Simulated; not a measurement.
# AsClCa2, HSE06: a self-consistent calculation at fixed positions

Program: an electronic-structure code (development build), plane waves with its own PAW datasets. The cell is a known structure type with other elements put in, then strained and with its atoms displaced. It was generated, and needn't be a real material.

## Input

Lengths are in Å, energies in eV and positions fractional. Keys for the starting density, mixing and convergence are left out.

```yaml
crystal:
  lattice:
    - [2.102433, 3.592053, -0.003301]
    - [-2.109949, 3.596392, -0.023785]
    - [-2.072829, 1.173816, 7.181176]
  atoms:
    - { symbol: As, position: [0.502931, 0.999422, 0.498004] }
    - { symbol: Cl, position: [0.990284, 0.00934, 0.002895] }
    - { symbol: Ca, position: [0.235179, 0.539623, 0.692392] }
    - { symbol: Ca, position: [0.758597, 0.463238, 0.303834] }
kpoints:
  mp_grid: { grid: [3, 3, 2], shift: [0, 0, 0] }
magnetization:
  spin_polarized: false
scf:
  occupations: { method: methfessel_paxton, width: 0.0149 }
hamiltonian:
  pseudopotentials: { kind: paw }
  xc: hse06
basis:
  ecutwfc: 420
```

## Result

The hybrid ran on the mesh above. Its free energy and density were then corrected to a 5×5×3 mesh, by adding the change that a PBE run showed between the two meshes.

- Free energy: -9579.4610 eV per cell, -2394.8652 eV per atom (its zero depends on the PAW datasets)
- Valence electrons: 42
- k-points at the start of the run: 10
- Spin: not polarised

Electrons near each atom are the smooth valence density's integral over a sphere (radii in Å: As 1.40, Cl 1.28, Ca 1.40). The spheres may overlap, only waves up to 11 Å⁻¹ are summed, and the values aren't ionic charges.

| Atom | Electrons |
|---|---|
| As 1 | 14.38 |
| Cl 2 | 6.21 |
| Ca 3 | 8.45 |
| Ca 4 | 8.46 |

Long-wave Fourier components of the smooth valence density, as its integral over the cell times exp(-iG·r), in electrons:

| h k l | d, Å | Re | Im |
|---|---|---|---|
| 0 0 1 | 7.196 | -13.8 | -0.37 |
| 0 0 2 | 3.598 | 6.10 | -0.11 |
| 1 0 0 | 3.583 | -6.05 | 0.51 |
| 0 1 1 | 3.580 | -5.59 | -0.52 |
| 1 1 0 | 3.550 | -4.86 | 0.20 |
| 0 1 0 | 3.460 | 3.32 | -0.10 |
| 1 0 -1 | 3.437 | 3.40 | -0.10 |
| 1 1 1 | 3.402 | 3.11 | -0.36 |
| 1 0 1 | 3.019 | 24.0 | 0.41 |
| 1 1 -1 | 3.002 | 23.4 | -0.22 |
| 0 1 2 | 2.999 | 23.7 | 0.10 |
| 0 1 -1 | 2.799 | -0.50 | -0.17 |
| 1 0 -2 | 2.773 | -0.22 | 0.69 |
| 1 1 2 | 2.752 | -1.06 | -0.02 |

This state isn't known to be the ground state.
